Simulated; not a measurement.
# Sr3As3Na3, PBE: a self-consistent calculation at fixed positions

Program: an electronic-structure code (development build), plane waves with its own PAW datasets. The cell matches entry 8104016 of the Crystallography Open Database, at 1.017 times its volume per atom.

## Input

Lengths are in Å, energies in eV and positions fractional. Keys for the starting density, mixing and convergence are left out.

```yaml
crystal:
  lattice:
    - [3.936296, 6.817862, 0.0]
    - [-3.936296, 6.817862, 0.0]
    - [0.0, 0.0, 4.610529]
  atoms:
    - { symbol: Sr, position: [0.58365, 0.41635, 0.5] }
    - { symbol: Sr, position: [0.41635, 0.0, 0.5] }
    - { symbol: Sr, position: [0.0, 0.58365, 0.5] }
    - { symbol: As, position: [0.0, 0.0, 0.5] }
    - { symbol: As, position: [0.33333, 0.33334, 0.0] }
    - { symbol: As, position: [0.66667, 0.66666, 0.0] }
    - { symbol: Na, position: [0.24098, 0.75902, 0.0] }
    - { symbol: Na, position: [0.75902, 0.0, 0.0] }
    - { symbol: Na, position: [0.0, 0.24098, 0.0] }
kpoints:
  mp_grid: { grid: [3, 3, 4], shift: [0.0, 0.0, 0.5] }
magnetization:
  spin_polarized: false
scf:
  occupations: { method: cold, width: 0.0189 }
  lower_state_search: "off"
hamiltonian:
  pseudopotentials: { kind: paw }
  xc: pbe
basis:
  ecutwfc: 420
```

## Result

- Free energy: -29668.2507 eV per cell, -3296.4723 eV per atom (its zero depends on the PAW datasets)
- Energy extrapolated to zero smearing: -29668.2507 eV per cell
- Valence electrons: 102
- k-points at the start of the run: 6
- Spin: not polarised

Electrons near each atom are the smooth valence density's integral over a sphere (radii in Å: Sr 1.40, As 1.40, Na 1.40). The spheres may overlap, only waves up to 11 Å⁻¹ are summed, and the values aren't ionic charges.

| Atom | Electrons |
|---|---|
| Sr 1 | 8.01 |
| Sr 2 | 8.01 |
| Sr 3 | 8.01 |
| As 4 | 14.02 |
| As 5 | 14.02 |
| As 6 | 14.02 |
| Na 7 | 8.36 |
| Na 8 | 8.36 |
| Na 9 | 8.36 |

Long-wave Fourier components of the smooth valence density, as its integral over the cell times exp(-iG·r), in electrons:

| h k l | d, Å | Re | Im |
|---|---|---|---|
| 0 1 0 | 6.818 | 3.20 | 0.00 |
| 1 1 0 | 6.818 | 3.20 | 0.00 |
| 1 0 0 | 6.818 | 3.20 | 0.00 |
| 0 0 1 | 4.611 | 15.4 | 0.00 |
| 1 2 0 | 3.936 | 21.8 | 2.49 |
| 1 -1 0 | 3.936 | 21.8 | 2.49 |
| 2 1 0 | 3.936 | 21.8 | -2.49 |
| 0 1 1 | 3.819 | -11.0 | 0.00 |
| 0 1 -1 | 3.819 | -11.0 | 0.00 |
| 1 1 1 | 3.819 | -11.0 | 0.00 |
| 1 1 -1 | 3.819 | -11.0 | 0.00 |
| 1 0 1 | 3.819 | -11.0 | 0.00 |
| 1 0 -1 | 3.819 | -11.0 | 0.00 |
| 0 2 0 | 3.409 | 3.68 | 0.00 |

This state isn't known to be the ground state.
